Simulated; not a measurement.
# Cd2Pd6C8, r2SCAN: a self-consistent calculation at fixed positions

Program: an electronic-structure code (development build), plane waves with its own PAW datasets. The cell is a known structure type with other elements put in, then strained and with its atoms displaced. It was generated, and needn't be a real material.

## Input

Lengths are in Å, energies in eV and positions fractional. Keys for the starting density, mixing and convergence are left out.

```yaml
crystal:
  lattice:
    - [5.658748, 0.030502, -0.025897]
    - [0.030502, 6.026913, -0.112091]
    - [-0.025897, -0.112091, 5.650082]
  atoms:
    - { symbol: Cd, position: [0.006019, 0.005451, 0.024726] }
    - { symbol: Cd, position: [0.499688, 0.454584, 0.493304] }
    - { symbol: Pd, position: [0.266099, 0.960473, 0.48046] }
    - { symbol: Pd, position: [0.508943, 0.752146, 0.991816] }
    - { symbol: Pd, position: [0.753459, 0.980585, 0.515707] }
    - { symbol: Pd, position: [0.515506, 0.261432, 0.967721] }
    - { symbol: Pd, position: [0.04661, 0.481633, 0.738216] }
    - { symbol: Pd, position: [0.044937, 0.48525, 0.226597] }
    - { symbol: C, position: [0.246237, 0.212635, 0.26578] }
    - { symbol: C, position: [0.265508, 0.75609, 0.771172] }
    - { symbol: C, position: [0.755745, 0.752083, 0.224688] }
    - { symbol: C, position: [0.726719, 0.267827, 0.718396] }
    - { symbol: C, position: [0.7345, 0.755478, 0.722838] }
    - { symbol: C, position: [0.734775, 0.260577, 0.290312] }
    - { symbol: C, position: [0.255035, 0.266022, 0.746543] }
    - { symbol: C, position: [0.291494, 0.732667, 0.251229] }
kpoints:
  mp_grid: { grid: [3, 3, 3], shift: [0.5, 0.0, 0.5] }
magnetization:
  spin_polarized: false
scf:
  occupations: { method: fermi_dirac }
  lower_state_search: "off"
hamiltonian:
  pseudopotentials: { kind: paw }
  xc: r2scan
basis:
  ecutwfc: 500
```

## Result

- Free energy: -60436.0618 eV per cell, -3777.2539 eV per atom (its zero depends on the PAW datasets)
- Energy extrapolated to zero smearing: -60435.8940 eV per cell
- Valence electrons: 180
- k-points at the start of the run: 14
- Spin: not polarised

Electrons near each atom are the smooth valence density's integral over a sphere (radii in Å: Cd 1.40, Pd 1.40, C 1.06). The spheres may overlap, only waves up to 11 Å⁻¹ are summed, and the values aren't ionic charges.

| Atom | Electrons |
|---|---|
| Cd 1 | 18.77 |
| Cd 2 | 19.11 |
| Pd 3 | 17.90 |
| Pd 4 | 18.34 |
| Pd 5 | 17.95 |
| Pd 6 | 17.89 |
| Pd 7 | 17.87 |
| Pd 8 | 17.59 |
| C 9 | 3.71 |
| C 10 | 3.81 |
| C 11 | 3.64 |
| C 12 | 3.82 |
| C 13 | 3.77 |
| C 14 | 3.58 |
| C 15 | 4.01 |
| C 16 | 3.91 |

Long-wave Fourier components of the smooth valence density, as its integral over the cell times exp(-iG·r), in electrons:

| h k l | d, Å | Re | Im |
|---|---|---|---|
| 0 1 0 | 6.023 | -0.88 | -2.92 |
| 1 0 0 | 5.658 | -4.69 | -7.01 |
| 0 0 1 | 5.647 | -0.74 | 0.23 |
| 0 1 -1 | 4.201 | -0.84 | 4.06 |
| 1 1 0 | 4.145 | 5.51 | 7.34 |
| 1 -1 0 | 4.103 | 2.74 | 6.77 |
| 0 1 1 | 4.043 | 4.17 | -1.93 |
| 1 0 -1 | 4.015 | 9.17 | 5.06 |
| 1 0 1 | 3.979 | 2.77 | -5.40 |
| 1 1 -1 | 3.395 | 4.89 | -2.52 |
| 1 -1 1 | 3.351 | 1.26 | 1.91 |
| 1 1 1 | 3.290 | -5.50 | -8.17 |
| 1 -1 -1 | 3.289 | 4.15 | 6.16 |
| 0 2 0 | 3.012 | 28.0 | 21.7 |

This state isn't known to be the ground state.
